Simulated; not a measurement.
# Cs2La2Zn2F6, PBEsol: a self-consistent calculation at fixed positions

Program: an electronic-structure code (development build), plane waves with its own PAW datasets. The cell is a known structure type with other elements put in, at an estimated volume, with no exact symmetry. It was generated, and needn't be a real material.

## Input

Lengths are in Å, energies in eV and positions fractional. Keys for the starting density, mixing and convergence are left out.

```yaml
crystal:
  lattice:
    - [3.91765374, 0.00568162, 0.01468954]
    - [1.94841947, -7.23902245, -0.00713858]
    - [-0.03913514, -0.02106284, -10.66756259]
  atoms:
    - { symbol: Cs, position: [0.783575, 0.531903, 0.72034] }
    - { symbol: Cs, position: [0.251187, 0.444878, 0.238496] }
    - { symbol: La, position: [0.994123, 0.978421, 0.008718] }
    - { symbol: La, position: [0.984053, 0.023625, 0.491676] }
    - { symbol: Zn, position: [0.418191, 0.145629, 0.744382] }
    - { symbol: Zn, position: [0.512079, 0.928328, 0.226716] }
    - { symbol: F, position: [0.352383, 0.290682, 0.945531] }
    - { symbol: F, position: [0.628407, 0.755446, 0.440464] }
    - { symbol: F, position: [0.634402, 0.776234, 0.030403] }
    - { symbol: F, position: [0.372776, 0.251626, 0.551337] }
    - { symbol: F, position: [0.016863, 0.913699, 0.745378] }
    - { symbol: F, position: [0.933035, 0.097563, 0.221214] }
kpoints:
  mp_grid: { grid: [5, 3, 2], shift: [0.0, 0.0, 0.5] }
magnetization:
  spin_polarized: false
scf:
  occupations: { method: cold, width: 0.0392 }
  lower_state_search: "off"
hamiltonian:
  pseudopotentials: { kind: paw }
  xc: pbesol
basis:
  ecutwfc: 420
```

## Result

- Free energy: -34865.9388 eV per cell, -2905.4949 eV per atom (its zero depends on the PAW datasets)
- Energy extrapolated to zero smearing: -34865.9386 eV per cell
- Valence electrons: 106
- k-points at the start of the run: 15
- Spin: not polarised

Electrons near each atom are the smooth valence density's integral over a sphere (radii in Å: Cs 1.40, La 1.40, Zn 1.40, F 0.96). The spheres may overlap, only waves up to 11 Å⁻¹ are summed, and the values aren't ionic charges.

| Atom | Electrons |
|---|---|
| Cs 1 | 6.68 |
| Cs 2 | 6.67 |
| La 3 | 8.16 |
| La 4 | 8.08 |
| Zn 5 | 11.05 |
| Zn 6 | 11.13 |
| F 7 | 6.60 |
| F 8 | 6.61 |
| F 9 | 6.68 |
| F 10 | 6.66 |
| F 11 | 6.62 |
| F 12 | 6.67 |

Long-wave Fourier components of the smooth valence density, as its integral over the cell times exp(-iG·r), in electrons:

| h k l | d, Å | Re | Im |
|---|---|---|---|
| 0 0 1 | 10.667 | 1.73 | -0.29 |
| 0 1 0 | 7.242 | 31.7 | -5.38 |
| 0 1 1 | 6.003 | 12.6 | -2.22 |
| 0 1 -1 | 5.981 | -8.57 | 7.05 |
| 0 0 2 | 5.334 | -8.83 | -7.31 |
| 0 1 2 | 4.303 | -5.22 | 1.14 |
| 0 1 -2 | 4.287 | -1.39 | 8.97 |
| 1 0 0 | 3.784 | -10.6 | -1.81 |
| 1 1 0 | 3.779 | -16.4 | 4.19 |
| 0 2 0 | 3.621 | 2.46 | 4.23 |
| 1 0 -1 | 3.576 | -5.43 | -2.57 |
| 1 1 -1 | 3.569 | 7.83 | 3.27 |
| 1 0 1 | 3.557 | 5.85 | 1.09 |
| 0 0 3 | 3.556 | -2.08 | -1.56 |

This state isn't known to be the ground state.
